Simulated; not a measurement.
# Lu3InN, PBE: a self-consistent calculation at fixed positions

Program: an electronic-structure code (development build), plane waves with its own PAW datasets. The cell is a crystal's, with a point defect. It was generated, and needn't be a real material.

## Input

Lengths are in Å, energies in eV and positions fractional. Keys for the starting density, mixing and convergence are left out.

```yaml
crystal:
  lattice:
    - [4.788464, -0.002149, 0.008082]
    - [-0.002149, 4.769239, -0.008362]
    - [0.008082, -0.008362, 4.816955]
  atoms:
    - { symbol: Lu, position: [0.009222, 0.005293, 0.038377] }
    - { symbol: Lu, position: [0.492184, 0.461309, 0.036949] }
    - { symbol: In, position: [0.998553, 0.499811, 0.503874] }
    - { symbol: Lu, position: [0.487669, 0.949648, 0.484364] }
    - { symbol: "N", position: [0.506806, 0.494404, 0.511004] }
kpoints:
  mp_grid: { grid: [4, 4, 4], shift: [0.0, 0.0, 0.0] }
magnetization:
  spin_polarized: false
scf:
  occupations: { method: fermi_dirac, width: 0.0875 }
  lower_state_search: "off"
hamiltonian:
  pseudopotentials: { kind: paw }
  xc: pbe
basis:
  ecutwfc: 420
```

## Result

- Free energy: -50180.3450 eV per cell, -10036.0690 eV per atom (its zero depends on the PAW datasets)
- Energy extrapolated to zero smearing: -50180.2724 eV per cell
- Valence electrons: 93
- k-points at the start of the run: 36
- Spin: not polarised

Electrons near each atom are the smooth valence density's integral over a sphere (radii in Å: Lu 1.40, In 1.40, N 1.02). The spheres may overlap, only waves up to 11 Å⁻¹ are summed, and the values aren't ionic charges.

| Atom | Electrons |
|---|---|
| Lu 1 | 22.90 |
| Lu 2 | 22.98 |
| In 3 | 11.53 |
| Lu 4 | 23.05 |
| N 5 | 4.80 |

Long-wave Fourier components of the smooth valence density, as its integral over the cell times exp(-iG·r), in electrons:

| h k l | d, Å | Re | Im |
|---|---|---|---|
| 0 0 1 | 4.817 | 5.38 | -11.5 |
| 1 0 0 | 4.788 | -15.1 | -3.64 |
| 0 1 0 | 4.769 | 6.01 | 0.63 |
| 1 0 1 | 3.402 | 12.9 | 0.88 |
| 0 1 -1 | 3.395 | -4.22 | -7.98 |
| 1 0 -1 | 3.390 | 14.1 | -2.34 |
| 0 1 1 | 3.383 | -5.41 | -12.9 |
| 1 -1 0 | 3.381 | 13.8 | 0.02 |
| 1 1 0 | 3.378 | 14.2 | -3.57 |
| 1 -1 1 | 2.773 | 50.6 | -13.0 |
| 1 1 -1 | 2.766 | 49.6 | 15.4 |
| 1 1 1 | 2.765 | 49.8 | 3.55 |
| 1 -1 -1 | 2.761 | 51.3 | -1.04 |
| 0 0 2 | 2.409 | 49.7 | -11.3 |

This state isn't known to be the ground state.
